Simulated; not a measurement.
# Ge6Sn2, a composed functional: a self-consistent calculation at fixed positions

Program: an electronic-structure code (development build), plane waves with its own PAW datasets. The cell is a known structure type with other elements put in, at an estimated volume, with no exact symmetry. It was generated, and needn't be a real material.

## Input

Lengths are in Å, energies in eV and positions fractional. Keys for the starting density, mixing and convergence are left out.

```yaml
crystal:
  lattice:
    - [5.93795804, 0.00497342, -0.00459224]
    - [0.00391314, 4.71094979, 0.02685428]
    - [-0.00396429, 0.02946538, 5.1188197]
  atoms:
    - { symbol: Ge, position: [0.00131, 0.519469, 0.668141] }
    - { symbol: Ge, position: [0.465088, 0.974204, 0.318261] }
    - { symbol: Sn, position: [0.999153, 0.018028, 0.314154] }
    - { symbol: Sn, position: [0.475607, 0.490792, 0.665707] }
    - { symbol: Ge, position: [0.254771, 0.013125, 0.842104] }
    - { symbol: Ge, position: [0.765924, 0.993708, 0.858694] }
    - { symbol: Ge, position: [0.753377, 0.481739, 0.151796] }
    - { symbol: Ge, position: [0.245515, 0.497898, 0.155674] }
kpoints:
  mp_grid: { grid: [3, 4, 4], shift: [0.5, 0.5, 0.0] }
magnetization:
  spin_polarized: false
scf:
  occupations: { method: gaussian, width: 0.0363 }
  lower_state_search: "off"
hamiltonian:
  pseudopotentials: { kind: paw }
  xc: { exchange: r2scan, correlation: pbe }
basis:
  ecutwfc: 500
```

## Result

- Free energy: -37884.6443 eV per cell, -4735.5805 eV per atom (its zero depends on the PAW datasets)
- Energy extrapolated to zero smearing: -37884.6442 eV per cell
- Valence electrons: 112
- k-points at the start of the run: 24
- Spin: not polarised

Electrons near each atom are the smooth valence density's integral over a sphere (radii in Å: Ge 1.40, Sn 1.40). The spheres may overlap, only waves up to 11 Å⁻¹ are summed, and the values aren't ionic charges.

| Atom | Electrons |
|---|---|
| Ge 1 | 12.85 |
| Ge 2 | 12.91 |
| Sn 3 | 12.35 |
| Sn 4 | 12.30 |
| Ge 5 | 12.95 |
| Ge 6 | 12.88 |
| Ge 7 | 12.89 |
| Ge 8 | 12.96 |

Long-wave Fourier components of the smooth valence density, as its integral over the cell times exp(-iG·r), in electrons:

| h k l | d, Å | Re | Im |
|---|---|---|---|
| 1 0 0 | 5.938 | 1.92 | -4.61 |
| 0 0 1 | 5.119 | 6.83 | -1.49 |
| 0 1 0 | 4.711 | -0.09 | -0.52 |
| 1 0 -1 | 3.880 | 1.11 | 0.88 |
| 1 0 1 | 3.874 | 0.74 | 4.87 |
| 1 1 0 | 3.693 | -1.83 | -1.55 |
| 1 -1 0 | 3.687 | -2.03 | 0.20 |
| 0 1 1 | 3.486 | 1.54 | -2.32 |
| 0 1 -1 | 3.447 | 3.04 | -1.02 |
| 1 1 1 | 3.007 | -4.59 | -0.60 |
| 1 -1 -1 | 3.006 | 0.22 | -2.00 |
| 1 1 -1 | 2.984 | 7.23 | 2.64 |
| 1 -1 1 | 2.978 | 3.32 | 3.24 |
| 2 0 0 | 2.969 | -4.17 | 8.80 |

This state isn't known to be the ground state.
